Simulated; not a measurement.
# Ta4O10, PBE: a self-consistent calculation at fixed positions

Program: an electronic-structure code (development build), plane waves with its own PAW datasets. The cell is strained, with displaced atoms. It was generated, and needn't be a real material.

## Input

Lengths are in Å, energies in eV and positions fractional. Keys for the starting density, mixing and convergence are left out.

```yaml
crystal:
  lattice:
    - [6.46538544, 2.4751649, -0.00452745]
    - [6.44316932, -2.41664466, -0.00161167]
    - [1.37765203, 0.00945209, -5.39852433]
  atoms:
    - { symbol: Ta, position: [0.3974522, 0.87568858, 0.74742645] }
    - { symbol: Ta, position: [0.1264489, 0.58792733, 0.77487653] }
    - { symbol: Ta, position: [0.59789142, 0.10483319, 0.26674444] }
    - { symbol: Ta, position: [0.9163162, 0.35144433, 0.25085909] }
    - { symbol: O, position: [0.11593626, 0.88145039, 0.74147567] }
    - { symbol: O, position: [0.89248955, 0.09763339, 0.26220181] }
    - { symbol: O, position: [0.43828993, 0.32372596, 0.02229172] }
    - { symbol: O, position: [0.6665086, 0.58268861, 0.48548923] }
    - { symbol: O, position: [0.56741029, 0.62797925, 0.981353] }
    - { symbol: O, position: [0.35100259, 0.42889011, 0.51314906] }
    - { symbol: O, position: [0.69841885, 0.91932268, 0.62334244] }
    - { symbol: O, position: [0.11336164, 0.27652716, 0.85112201] }
    - { symbol: O, position: [0.2912217, 0.09934464, 0.36883998] }
    - { symbol: O, position: [0.85885221, 0.74547509, 0.13872496] }
kpoints:
  mp_grid: { grid: [4, 4, 4], shift: [0.0, 0.0, 0.0] }
magnetization:
  spin_polarized: false
scf:
  occupations: { method: tetrahedron }
  lower_state_search: "off"
hamiltonian:
  pseudopotentials: { kind: paw }
  xc: pbe
basis:
  ecutwfc: 420
```

## Result

- Free energy: -45414.0043 eV per cell, -3243.8574 eV per atom (its zero depends on the PAW datasets)
- Valence electrons: 112
- k-points at the start of the run: 36
- Spin: not polarised

Electrons near each atom are the smooth valence density's integral over a sphere (radii in Å: Ta 1.40, O 0.95). The spheres may overlap, only waves up to 11 Å⁻¹ are summed, and the values aren't ionic charges.

| Atom | Electrons |
|---|---|
| Ta 1 | 12.54 |
| Ta 2 | 12.06 |
| Ta 3 | 12.87 |
| Ta 4 | 12.11 |
| O 5 | 5.79 |
| O 6 | 5.80 |
| O 7 | 6.08 |
| O 8 | 5.90 |
| O 9 | 5.97 |
| O 10 | 5.92 |
| O 11 | 5.74 |
| O 12 | 5.77 |
| O 13 | 5.83 |
| O 14 | 5.81 |

Long-wave Fourier components of the smooth valence density, as its integral over the cell times exp(-iG·r), in electrons:

| h k l | d, Å | Re | Im |
|---|---|---|---|
| 1 1 0 | 6.253 | -10.8 | 0.21 |
| 0 0 1 | 5.398 | -1.43 | -0.17 |
| 1 1 1 | 4.703 | 1.73 | 1.60 |
| 1 0 0 | 4.569 | -3.61 | -1.22 |
| 0 1 0 | 4.543 | 1.34 | -2.12 |
| 1 1 -1 | 3.662 | 0.14 | -0.03 |
| 1 0 1 | 3.656 | 27.5 | -1.93 |
| 0 1 1 | 3.639 | -28.7 | -2.95 |
| 1 0 -1 | 3.340 | -18.8 | -0.14 |
| 0 1 -1 | 3.333 | 16.4 | 3.62 |
| 2 1 0 | 3.186 | 3.98 | -2.82 |
| 1 2 0 | 3.160 | 1.84 | 2.29 |
| 2 2 0 | 3.127 | -29.0 | -3.19 |
| 2 2 1 | 3.053 | -0.80 | -4.52 |

This state isn't known to be the ground state.
